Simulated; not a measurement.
# I4GaCo, PBE: a self-consistent calculation at fixed positions

Program: an electronic-structure code (development build), plane waves with its own PAW datasets. The cell is disordered. It was generated, and needn't be a real material.

## Input

Lengths are in Å, energies in eV and positions fractional. Keys for the starting density, mixing and convergence are left out.

```yaml
crystal:
  lattice:
    - [6.35566, 0.124771, 0.205825]
    - [0.112323, 6.261084, -1.46181]
    - [0.035608, -1.319468, 5.713841]
  atoms:
    - { symbol: I, position: [0.426637, 0.315539, 0.510938] }
    - { symbol: I, position: [0.286694, 0.072906, 0.896981] }
    - { symbol: I, position: [0.094816, 0.646112, 0.019827] }
    - { symbol: I, position: [0.924459, 0.428908, 0.417823] }
    - { symbol: Ga, position: [0.586974, 0.757965, 0.170353] }
    - { symbol: Co, position: [0.786647, 0.169704, 0.817871] }
kpoints:
  mp_grid: { grid: [3, 3, 4], shift: [0.5, 0.5, 0.0] }
magnetization:
  spin_polarized: false
scf:
  occupations: { method: fermi_dirac }
  lower_state_search: "off"
hamiltonian:
  pseudopotentials: { kind: paw }
  xc: pbe
basis:
  ecutwfc: 420
```

## Result

- Free energy: -38956.2756 eV per cell, -6492.7126 eV per atom (its zero depends on the PAW datasets)
- Energy extrapolated to zero smearing: -38956.0527 eV per cell
- Valence electrons: 98
- k-points at the start of the run: 19
- Spin: not polarised

Electrons near each atom are the smooth valence density's integral over a sphere (radii in Å: I 1.40, Ga 1.40, Co 1.39). The spheres may overlap, only waves up to 11 Å⁻¹ are summed, and the values aren't ionic charges.

| Atom | Electrons |
|---|---|
| I 1 | 14.98 |
| I 2 | 14.99 |
| I 3 | 15.00 |
| I 4 | 14.97 |
| Ga 5 | 11.46 |
| Co 6 | 15.74 |

Long-wave Fourier components of the smooth valence density, as its integral over the cell times exp(-iG·r), in electrons:

| h k l | d, Å | Re | Im |
|---|---|---|---|
| 1 0 0 | 6.349 | 2.45 | -1.40 |
| 0 1 0 | 5.766 | -6.65 | -16.5 |
| 0 0 1 | 5.258 | 10.5 | 4.71 |
| 0 1 -1 | 5.192 | -3.39 | 3.38 |
| 1 1 0 | 4.376 | -9.43 | 0.71 |
| 1 -1 0 | 4.168 | -17.8 | -6.28 |
| 1 0 1 | 4.156 | 8.61 | -6.63 |
| 1 -1 1 | 4.032 | -3.64 | -0.93 |
| 1 1 -1 | 4.006 | 12.2 | -17.9 |
| 1 0 -1 | 3.951 | 4.74 | -8.99 |
| 0 1 1 | 3.238 | 37.5 | 34.6 |
| 0 2 -1 | 3.192 | -21.5 | -38.2 |
| 2 0 0 | 3.175 | -0.24 | 9.45 |
| 1 1 1 | 2.956 | -5.60 | 13.1 |

This state isn't known to be the ground state.
